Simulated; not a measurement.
# AgO2Cu, r2SCAN: a self-consistent calculation at fixed positions

Program: an electronic-structure code (development build), plane waves with its own PAW datasets. The cell is strained, with displaced atoms. It was generated, and needn't be a real material.

## Input

Lengths are in Å, energies in eV and positions fractional. Keys for the starting density, mixing and convergence are left out.

```yaml
crystal:
  lattice:
    - [3.040269, -0.022251, -0.012832]
    - [-1.539405, 2.642146, 0.032728]
    - [-1.552721, 0.950078, 6.200492]
  atoms:
    - { symbol: Ag, position: [0.044166, 0.076811, 0.000799] }
    - { symbol: O, position: [0.071407, 0.8431, 0.327987] }
    - { symbol: O, position: [0.807374, 0.00392, 0.686855] }
    - { symbol: Cu, position: [0.513546, 0.501714, 0.527995] }
kpoints:
  mp_grid: { grid: [7, 7, 3], shift: [0.0, 0.5, 0.0] }
magnetization:
  spin_polarized: false
scf:
  occupations: { method: fermi_dirac }
  lower_state_search: "off"
hamiltonian:
  pseudopotentials: { kind: paw }
  xc: r2scan
basis:
  ecutwfc: 500
```

## Result

- Free energy: -15368.0154 eV per cell, -3842.0039 eV per atom (its zero depends on the PAW datasets)
- Energy extrapolated to zero smearing: -15367.9466 eV per cell
- Valence electrons: 50
- k-points at the start of the run: 74
- Spin: not polarised

Electrons near each atom are the smooth valence density's integral over a sphere (radii in Å: Ag 1.40, O 0.95, Cu 1.40). The spheres may overlap, only waves up to 11 Å⁻¹ are summed, and the values aren't ionic charges.

| Atom | Electrons |
|---|---|
| Ag 1 | 18.19 |
| O 2 | 5.56 |
| O 3 | 5.70 |
| Cu 4 | 18.99 |

Long-wave Fourier components of the smooth valence density, as the integral over the cell of the density times exp(-iG·r), in electrons:

| h k l | d, Å | Re | Im |
|---|---|---|---|
| 0 0 1 | 6.184 | -5.12 | 3.18 |
| 0 0 2 | 3.092 | 20.9 | -4.62 |
| 1 -1 -1 | 2.629 | 3.87 | 0.63 |
| 0 1 0 | 2.597 | 2.67 | -1.83 |
| 1 0 0 | 2.591 | 2.35 | 0.10 |
| 0 1 1 | 2.544 | 23.2 | -7.36 |
| 1 -1 0 | 2.535 | 25.8 | 1.09 |
| 1 0 -1 | 2.516 | 26.3 | -0.53 |
| 1 -1 -2 | 2.317 | 15.5 | 5.63 |
| 1 0 1 | 2.281 | 15.2 | -8.19 |
| 0 1 -1 | 2.269 | 16.1 | -5.34 |
| 0 1 2 | 2.166 | -8.74 | -2.44 |
| 1 -1 1 | 2.139 | -8.87 | 5.72 |
| 1 0 -2 | 2.135 | -8.42 | -8.51 |

This state isn't known to be the ground state.
